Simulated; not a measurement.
# PrSi6, PBE: a self-consistent calculation at fixed positions

Program: an electronic-structure code (development build), plane waves with its own PAW datasets. The cell is a known structure type with other elements put in, then strained and with its atoms displaced. It was generated, and needn't be a real material.

## Input

Lengths are in Å, energies in eV and positions fractional. Keys for the starting density, mixing and convergence are left out.

```yaml
crystal:
  lattice:
    - [4.780863, 0.119279, -0.031445]
    - [0.119279, 4.989623, 0.056373]
    - [-0.031445, 0.056373, 4.902188]
  atoms:
    - { symbol: Pr, position: [0.025436, 0.019169, 0.045981] }
    - { symbol: Si, position: [0.516069, 0.480573, 0.189163] }
    - { symbol: Si, position: [0.479097, 0.518546, 0.810796] }
    - { symbol: Si, position: [0.187175, 0.558871, 0.521837] }
    - { symbol: Si, position: [0.813972, 0.485596, 0.495341] }
    - { symbol: Si, position: [0.497513, 0.195719, 0.517434] }
    - { symbol: Si, position: [0.512492, 0.792097, 0.512507] }
kpoints:
  mp_grid: { grid: [4, 4, 4], shift: [0.5, 0.5, 0.5] }
magnetization:
  spin_polarized: false
scf:
  occupations: { method: fermi_dirac }
  lower_state_search: "off"
hamiltonian:
  pseudopotentials: { kind: paw }
  xc: pbe
basis:
  ecutwfc: 420
```

## Result

- Free energy: -10734.7026 eV per cell, -1533.5289 eV per atom (its zero depends on the PAW datasets)
- Energy extrapolated to zero smearing: -10734.4219 eV per cell
- Valence electrons: 37
- k-points at the start of the run: 32
- Spin: not polarised

Electrons near each atom are the smooth valence density's integral over a sphere (radii in Å: Pr 1.40, Si 1.40). The spheres may overlap, only waves up to 11 Å⁻¹ are summed, and the values aren't ionic charges.

| Atom | Electrons |
|---|---|
| Pr 1 | 10.35 |
| Si 2 | 4.75 |
| Si 3 | 5.06 |
| Si 4 | 4.99 |
| Si 5 | 4.97 |
| Si 6 | 4.55 |
| Si 7 | 5.00 |

Long-wave Fourier components of the smooth valence density, as its integral over the cell times exp(-iG·r), in electrons:

| h k l | d, Å | Re | Im |
|---|---|---|---|
| 0 1 0 | 4.984 | 0.49 | -0.33 |
| 0 0 1 | 4.901 | 0.42 | -1.85 |
| 1 0 0 | 4.776 | 0.81 | -1.38 |
| 1 1 0 | 3.536 | 8.25 | -1.80 |
| 0 1 1 | 3.536 | 6.83 | -3.39 |
| 0 1 -1 | 3.454 | 7.98 | 0.71 |
| 1 0 -1 | 3.444 | 6.71 | 0.99 |
| 1 0 1 | 3.397 | 7.22 | -3.25 |
| 1 -1 0 | 3.367 | 6.91 | -0.42 |
| 1 1 1 | 2.876 | 5.91 | -2.88 |
| 1 1 -1 | 2.859 | 7.09 | 0.09 |
| 1 -1 -1 | 2.809 | 7.64 | 1.47 |
| 1 -1 1 | 2.743 | 6.05 | -1.59 |
| 0 2 0 | 2.492 | 5.48 | -1.42 |

This state isn't known to be the ground state.
